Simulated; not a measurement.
# F2, a composed functional: a self-consistent calculation at fixed positions

Program: an electronic-structure code (development build), plane waves with its own PAW datasets. The system is an isolated atom, molecule or cluster in a periodic box.

## Input

Lengths are in Å, energies in eV and positions fractional. Keys for the starting density, mixing and convergence are left out.

```yaml
crystal:
  lattice:
    - [7.940547, 0.0, 0.0]
    - [0.0, 7.911828, 0.0]
    - [0.0, 0.0, 8.79217]
  atoms:
    - { symbol: F, position: [0.492311983, 0.476396068, 0.429806643], spin: 0.5 }
    - { symbol: F, position: [0.507688017, 0.523603932, 0.570193357], spin: 0.5 }
kpoints:
  mp_grid: { grid: [1, 1, 1], shift: [0, 0, 0] }
magnetization:
  spin_polarized: true
scf:
  occupations: { method: fermi_dirac }
hamiltonian:
  pseudopotentials: { kind: paw }
  xc:
    exchange: pbe
    correlation: pbe
    exx: { coeff: 0.232, omega: 0.108 }
basis:
  ecutwfc: 420
total_charge: 1
```

## Result

- Free energy: -1597.8425 eV per cell, -798.9212 eV per atom (its zero depends on the PAW datasets)
- Energy extrapolated to zero smearing: -1597.8425 eV per cell
- Valence electrons: 13
- k-points at the start of the run: 1
- Spin: collinear
- Total spin moment of the cell: about 1.0 μB

Electrons near each atom are the smooth valence density's integral over a sphere (radii in Å: F 0.96). The spheres may overlap, only waves up to 11 Å⁻¹ are summed, and the values aren't ionic charges. The spin moments are the program's own, from other spheres that don't overlap.

| Atom | Electrons | Spin moment, μB |
|---|---|---|
| F 1 | 6.54 | 0.38 |
| F 2 | 6.54 | 0.38 |

Long-wave Fourier components of the smooth valence density, as its integral over the cell times exp(-iG·r), in electrons:

| h k l | d, Å | Re | Im |
|---|---|---|---|
| 0 0 1 | 8.792 | -11.4 | 0.00 |
| 1 0 0 | 7.941 | -12.5 | 0.00 |
| 0 1 0 | 7.912 | -12.4 | 0.00 |
| 1 0 1 | 5.893 | 10.8 | 0.00 |
| 1 0 -1 | 5.893 | 11.2 | 0.00 |
| 0 1 1 | 5.881 | 10.1 | 0.00 |
| 0 1 -1 | 5.881 | 11.6 | 0.00 |
| 1 1 0 | 5.605 | 11.8 | 0.00 |
| 1 -1 0 | 5.605 | 12.0 | 0.00 |
| 1 1 1 | 4.726 | -9.44 | 0.00 |
| 1 1 -1 | 4.726 | -11.3 | 0.00 |
| 1 -1 1 | 4.726 | -11.0 | 0.00 |
| 1 -1 -1 | 4.726 | -10.1 | 0.00 |
| 0 0 2 | 4.396 | 7.38 | 0.00 |

This state isn't known to be the ground state.
